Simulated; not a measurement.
# Sn2Tl4Cl12, LDA: a self-consistent calculation at fixed positions

Program: an electronic-structure code (development build), plane waves with its own PAW datasets. The cell is strained, with displaced atoms. It was generated, and needn't be a real material.

## Input

Lengths are in Å, energies in eV and positions fractional. Keys for the starting density, mixing and convergence are left out.

```yaml
crystal:
  lattice:
    - [-9.65104, 4.85181, 4.893859]
    - [4.79793, 0.070673, 4.768005]
    - [4.847092, 4.873442, 0.021511]
  atoms:
    - { symbol: Sn, position: [0.993413, 0.949481, 0.998262] }
    - { symbol: Sn, position: [0.48889, 0.45963, 0.451826] }
    - { symbol: Tl, position: [0.136881, 0.366469, 0.40353] }
    - { symbol: Tl, position: [0.650332, 0.877812, 0.906664] }
    - { symbol: Tl, position: [0.356699, 0.120677, 0.125851] }
    - { symbol: Tl, position: [0.860082, 0.623774, 0.641227] }
    - { symbol: Cl, position: [0.392936, 0.619411, 0.661694] }
    - { symbol: Cl, position: [0.88752, 0.131512, 0.137389] }
    - { symbol: Cl, position: [0.122304, 0.862717, 0.377337] }
    - { symbol: Cl, position: [0.632944, 0.36829, 0.854824] }
    - { symbol: Cl, position: [0.121282, 0.910933, 0.855688] }
    - { symbol: Cl, position: [0.624372, 0.320481, 0.415102] }
    - { symbol: Cl, position: [0.3693, 0.643183, 0.140227] }
    - { symbol: Cl, position: [0.863996, 0.097353, 0.638163] }
    - { symbol: Cl, position: [0.137651, 0.338577, 0.921424] }
    - { symbol: Cl, position: [0.636783, 0.810246, 0.417901] }
    - { symbol: Cl, position: [0.380068, 0.087776, 0.651082] }
    - { symbol: Cl, position: [0.871746, 0.655109, 0.124724] }
kpoints:
  mp_grid: { grid: [2, 3, 3], shift: [0.0, 0.5, 0.0] }
magnetization:
  spin_polarized: false
scf:
  occupations: { method: cold, width: 0.0612 }
  lower_state_search: "off"
hamiltonian:
  pseudopotentials: { kind: paw }
  xc: lda
total_charge: 1
basis:
  ecutwfc: 420
```

## Result

- Free energy: -68892.1291 eV per cell, -3827.3405 eV per atom (its zero depends on the PAW datasets)
- Energy extrapolated to zero smearing: -68892.1301 eV per cell
- Valence electrons: 163
- k-points at the start of the run: 10
- Spin: not polarised

Electrons near each atom are the smooth valence density's integral over a sphere (radii in Å: Sn 1.40, Tl 1.40, Cl 1.28). The spheres may overlap, only waves up to 11 Å⁻¹ are summed, and the values aren't ionic charges.

| Atom | Electrons |
|---|---|
| Sn 1 | 12.89 |
| Sn 2 | 12.60 |
| Tl 3 | 11.08 |
| Tl 4 | 11.09 |
| Tl 5 | 11.09 |
| Tl 6 | 11.09 |
| Cl 7 | 6.05 |
| Cl 8 | 6.11 |
| Cl 9 | 6.14 |
| Cl 10 | 6.08 |
| Cl 11 | 6.32 |
| Cl 12 | 6.27 |
| Cl 13 | 6.28 |
| Cl 14 | 6.19 |
| Cl 15 | 6.13 |
| Cl 16 | 6.15 |
| Cl 17 | 6.18 |
| Cl 18 | 6.45 |

Long-wave Fourier components of the smooth valence density, as its integral over the cell times exp(-iG·r), in electrons:

| h k l | d, Å | Re | Im |
|---|---|---|---|
| 1 0 0 | 11.215 | 0.88 | 1.05 |
| 0 0 1 | 5.829 | 0.80 | 0.43 |
| 1 -1 -1 | 5.825 | 0.26 | 2.55 |
| 0 1 0 | 5.737 | 4.37 | 1.34 |
| 2 0 0 | 5.608 | 13.0 | 2.48 |
| 0 1 1 | 5.602 | 24.7 | 8.98 |
| 1 0 -1 | 5.569 | 28.4 | -1.51 |
| 1 -1 0 | 5.494 | 30.2 | -5.38 |
| 1 0 1 | 4.849 | 2.64 | 1.56 |
| 2 -1 -1 | 4.824 | 2.36 | -11.9 |
| 1 1 0 | 4.793 | 2.67 | 5.10 |
| 1 1 1 | 4.465 | -0.61 | -1.80 |
| 2 0 -1 | 4.430 | -2.01 | 6.65 |
| 2 -1 0 | 4.395 | 3.42 | -0.10 |

This state isn't known to be the ground state.
